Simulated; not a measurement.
# Au2Ag2Te8Pt, r2SCAN: a self-consistent calculation at fixed positions

Program: an electronic-structure code (development build), plane waves with its own PAW datasets. The cell is a crystal's, with a point defect. It was generated, and needn't be a real material.

## Input

Lengths are in Å, energies in eV and positions fractional. Keys for the starting density, mixing and convergence are left out.

```yaml
crystal:
  lattice:
    - [-2.957418, 0.07869, 8.564543]
    - [-0.097097, 4.590594, 0.006531]
    - [-8.847312, 0.19376, -0.091372]
  atoms:
    - { symbol: Au, position: [0.987329, 0.973761, 0.021965] }
    - { symbol: Au, position: [0.486859, 0.949301, 0.484532] }
    - { symbol: Ag, position: [0.219661, 0.410695, 0.272529] }
    - { symbol: Ag, position: [0.776384, 0.564347, 0.723243] }
    - { symbol: Te, position: [0.980111, 0.001645, 0.709746] }
    - { symbol: Te, position: [0.491725, 0.022302, 0.789663] }
    - { symbol: Te, position: [0.992461, 0.952792, 0.301467] }
    - { symbol: Te, position: [0.455505, 0.009052, 0.162858] }
    - { symbol: Te, position: [0.227328, 0.341072, 0.946006] }
    - { symbol: Te, position: [0.271035, 0.4108, 0.549832] }
    - { symbol: Te, position: [0.74707, 0.580073, 0.025025] }
    - { symbol: Te, position: [0.735805, 0.638359, 0.467257] }
    - { symbol: Pt, position: [0.990113, 0.543532, 0.818623] }
kpoints:
  mp_grid: { grid: [2, 4, 2], shift: [0.5, 0.5, 0.5] }
magnetization:
  spin_polarized: false
scf:
  occupations: { method: fermi_dirac }
  lower_state_search: "off"
hamiltonian:
  pseudopotentials: { kind: paw }
  xc: r2scan
basis:
  ecutwfc: 500
```

## Result

- Free energy: -110026.6582 eV per cell, -8463.5891 eV per atom (its zero depends on the PAW datasets)
- Energy extrapolated to zero smearing: -110026.5755 eV per cell
- Valence electrons: 222
- k-points at the start of the run: 8
- Spin: not polarised

Electrons near each atom are the smooth valence density's integral over a sphere (radii in Å: Au 1.40, Ag 1.40, Te 1.40, Pt 1.40). The spheres may overlap, only waves up to 11 Å⁻¹ are summed, and the values aren't ionic charges.

| Atom | Electrons |
|---|---|
| Au 1 | 18.05 |
| Au 2 | 17.85 |
| Ag 3 | 18.07 |
| Ag 4 | 18.55 |
| Te 5 | 14.41 |
| Te 6 | 14.02 |
| Te 7 | 14.18 |
| Te 8 | 13.99 |
| Te 9 | 14.10 |
| Te 10 | 14.07 |
| Te 11 | 14.25 |
| Te 12 | 14.26 |
| Pt 13 | 17.68 |

Long-wave Fourier components of the smooth valence density, as its integral over the cell times exp(-iG·r), in electrons:

| h k l | d, Å | Re | Im |
|---|---|---|---|
| 1 0 0 | 8.595 | 22.1 | -1.01 |
| 0 0 1 | 8.388 | 4.31 | 17.0 |
| 1 0 1 | 7.259 | 1.61 | 12.3 |
| 1 0 -1 | 5.232 | 47.2 | -11.0 |
| 0 1 0 | 4.587 | 0.69 | 8.50 |
| 2 0 1 | 4.436 | 2.14 | 7.32 |
| 1 0 2 | 4.350 | -13.6 | 14.6 |
| 2 0 0 | 4.297 | 13.0 | 14.7 |
| 0 0 2 | 4.194 | -4.18 | 6.56 |
| 0 1 1 | 4.094 | -1.94 | -24.9 |
| 1 1 0 | 4.053 | -59.9 | -0.41 |
| 1 -1 0 | 4.041 | 28.1 | -10.4 |
| 0 1 -1 | 3.959 | 6.45 | 7.43 |
| 1 1 1 | 3.945 | 18.1 | -12.8 |

This state isn't known to be the ground state.
